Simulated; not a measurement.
# O8Ba2YCu4, PBE +U: a self-consistent calculation at fixed positions

Program: an electronic-structure code (development build), plane waves with its own PAW datasets. The cell matches entry 1540335 of the Crystallography Open Database, at 0.972 times its volume per atom.

## Input

Lengths are in Å, energies in eV and positions fractional. Keys for the starting density, mixing and convergence are left out.

```yaml
crystal:
  lattice:
    - [-3.6881217, 0.0, 0.0]
    - [0.0, -1.88719113, 12.86686098]
    - [0.0, 1.88719113, 12.86686098]
  atoms:
    - { symbol: O, position: [0.5, 0.05434, 0.05434] }
    - { symbol: O, position: [0.5, 0.94566, 0.94566] }
    - { symbol: Ba, position: [0.5, 0.63261, 0.63261] }
    - { symbol: Ba, position: [0.5, 0.36739, 0.36739] }
    - { symbol: O, position: [0.0, 0.55478, 0.55478] }
    - { symbol: O, position: [0.0, 0.44522, 0.44522] }
    - { symbol: O, position: [0.0, 0.7156, 0.7156] }
    - { symbol: O, position: [0.0, 0.2844, 0.2844] }
    - { symbol: "Y", position: [0.5, 0.0, 0.0] }
    - { symbol: O, position: [0.0, 0.14355, 0.14355] }
    - { symbol: O, position: [0.0, 0.85645, 0.85645] }
    - { symbol: Cu, position: [0.0, 0.21284, 0.21284], spin: 1.0 }
    - { symbol: Cu, position: [0.0, 0.78716, 0.78716], spin: 1.0 }
    - { symbol: Cu, position: [0.0, 0.06764, 0.06764], spin: 1.0 }
    - { symbol: Cu, position: [0.0, 0.93236, 0.93236], spin: 1.0 }
kpoints:
  mp_grid: { grid: [5, 5, 5], shift: [0.0, 0.0, 0.0] }
magnetization:
  spin_polarized: true
scf:
  occupations: { method: gaussian, width: 0.078 }
hamiltonian:
  pseudopotentials: { kind: paw }
  xc: pbe
  hubbard:
    projectors: all-electron-ortho-atomic
    sites: [{ species: Cu, l: d, u_eff: 4.25 }]
basis:
  ecutwfc: 420
```

## Result

- Free energy: -46764.3661 eV per cell, -3117.6244 eV per atom (its zero depends on the PAW datasets)
- Energy extrapolated to zero smearing: -46764.3602 eV per cell
- Valence electrons: 155
- k-points at the start of the run: 27
- Spin: collinear
- Total spin moment of the cell: about 0.7 μB

Electrons near each atom are the smooth valence density's integral over a sphere (radii in Å: O 0.95, Ba 1.40, Y 1.40, Cu 1.40). The spheres may overlap, only waves up to 11 Å⁻¹ are summed, and the values aren't ionic charges. The spin moments are the program's own, from other spheres that don't overlap.

| Atom | Electrons | Spin moment, μB |
|---|---|---|
| O 1 | 6.50 | 0.01 |
| O 2 | 6.50 | 0.01 |
| Ba 3 | 7.52 | 0.00 |
| Ba 4 | 7.52 | 0.00 |
| O 5 | 5.65 | 0.02 |
| O 6 | 5.65 | 0.02 |
| O 7 | 5.70 | 0.06 |
| O 8 | 5.70 | 0.06 |
| Y 9 | 13.79 | 0.00 |
| O 10 | 5.77 | 0.02 |
| O 11 | 5.77 | 0.02 |
| Cu 12 | 19.86 | 0.20 |
| Cu 13 | 19.86 | 0.20 |
| Cu 14 | 20.10 | 0.05 |
| Cu 15 | 20.10 | 0.05 |

Long-wave Fourier components of the smooth valence density, as its integral over the cell times exp(-iG·r), in electrons:

| h k l | d, Å | Re | Im |
|---|---|---|---|
| 0 1 1 | 12.867 | 4.78 | 0.00 |
| 0 2 2 | 6.433 | 12.1 | 0.00 |
| 0 3 3 | 4.289 | -28.0 | 0.00 |
| 0 0 1 | 3.734 | 39.9 | 0.00 |
| 0 1 0 | 3.734 | 39.9 | 0.00 |
| 1 0 0 | 3.688 | 67.3 | 0.00 |
| 1 1 1 | 3.545 | -23.3 | 0.00 |
| 1 -1 -1 | 3.545 | -23.3 | 0.00 |
| 0 1 2 | 3.455 | -0.55 | 0.00 |
| 0 2 1 | 3.455 | -0.55 | 0.00 |
| 0 4 4 | 3.217 | -37.7 | 0.00 |
| 1 2 2 | 3.200 | 13.3 | 0.00 |
| 1 -2 -2 | 3.200 | 13.3 | 0.00 |
| 0 2 3 | 3.044 | 10.9 | 0.00 |

This state isn't known to be the ground state.
